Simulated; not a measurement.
# Na6Ga2N6, a composed functional: a self-consistent calculation at fixed positions

Program: an electronic-structure code (development build), plane waves with its own PAW datasets. The cell is a known structure type with other elements put in, then strained and with its atoms displaced. It was generated, and needn't be a real material.

## Input

Lengths are in Å, energies in eV and positions fractional. Keys for the starting density, mixing and convergence are left out.

```yaml
crystal:
  lattice:
    - [6.926367, 0.094526, -0.011427]
    - [-3.381321, 6.29293, 0.176495]
    - [-0.008151, 0.140673, 5.029204]
  atoms:
    - { symbol: Na, position: [0.348962, 0.280923, 0.26392] }
    - { symbol: Na, position: [0.084527, 0.357926, 0.759053] }
    - { symbol: Na, position: [0.711567, 0.06748, 0.256612] }
    - { symbol: Na, position: [0.655197, 0.697952, 0.78272] }
    - { symbol: Na, position: [0.928575, 0.653265, 0.227984] }
    - { symbol: Na, position: [0.280197, 0.927895, 0.768497] }
    - { symbol: Ga, position: [0.337635, 0.657977, 0.264091] }
    - { symbol: Ga, position: [0.676888, 0.348372, 0.741587] }
    - { symbol: "N", position: [0.080955, 0.404294, 0.258456] }
    - { symbol: "N", position: [0.694124, 0.084763, 0.768588] }
    - { symbol: "N", position: [0.604642, 0.695884, 0.214401] }
    - { symbol: "N", position: [0.893262, 0.588577, 0.746946] }
    - { symbol: "N", position: [0.29863, 0.899484, 0.255192] }
    - { symbol: "N", position: [0.385778, 0.322125, 0.733639] }
kpoints:
  mp_grid: { grid: [3, 3, 4], shift: [0.0, 0.5, 0.0] }
magnetization:
  spin_polarized: false
scf:
  occupations: { method: fermi_dirac, width: 0.0178 }
  lower_state_search: "off"
hamiltonian:
  pseudopotentials: { kind: paw }
  xc: { exchange: r2scan, correlation: pbe }
basis:
  ecutwfc: 500
```

## Result

- Free energy: -18810.8295 eV per cell, -1343.6307 eV per atom (its zero depends on the PAW datasets)
- Energy extrapolated to zero smearing: -18810.8164 eV per cell
- Valence electrons: 110
- k-points at the start of the run: 19
- Spin: not polarised

Electrons near each atom are the smooth valence density's integral over a sphere (radii in Å: Na 1.40, Ga 1.40, N 1.02). The spheres may overlap, only waves up to 11 Å⁻¹ are summed, and the values aren't ionic charges.

| Atom | Electrons |
|---|---|
| Na 1 | 8.39 |
| Na 2 | 8.46 |
| Na 3 | 8.35 |
| Na 4 | 8.62 |
| Na 5 | 8.44 |
| Na 6 | 8.32 |
| Ga 7 | 13.25 |
| Ga 8 | 13.22 |
| N 9 | 4.62 |
| N 10 | 4.55 |
| N 11 | 4.74 |
| N 12 | 4.83 |
| N 13 | 4.63 |
| N 14 | 4.60 |

Long-wave Fourier components of the smooth valence density, as its integral over the cell times exp(-iG·r), in electrons:

| h k l | d, Å | Re | Im |
|---|---|---|---|
| 0 1 0 | 6.331 | -16.0 | 1.00 |
| 1 0 0 | 6.145 | -12.1 | 0.32 |
| 1 -1 0 | 6.008 | -10.3 | -0.35 |
| 0 0 1 | 5.024 | 2.06 | -0.01 |
| 0 1 1 | 4.045 | 16.6 | 1.54 |
| 1 0 1 | 3.933 | -15.1 | 3.38 |
| 1 -1 -1 | 3.912 | -15.5 | -1.28 |
| 1 0 -1 | 3.846 | 16.2 | 1.88 |
| 0 1 -1 | 3.834 | -15.2 | 5.92 |
| 1 -1 1 | 3.799 | 17.7 | 0.78 |
| 1 1 0 | 3.648 | -7.96 | -1.34 |
| 1 -2 0 | 3.562 | -10.7 | 0.10 |
| 2 -1 0 | 3.462 | -5.54 | -1.60 |
| 0 2 0 | 3.166 | -12.8 | 0.18 |

This state isn't known to be the ground state.
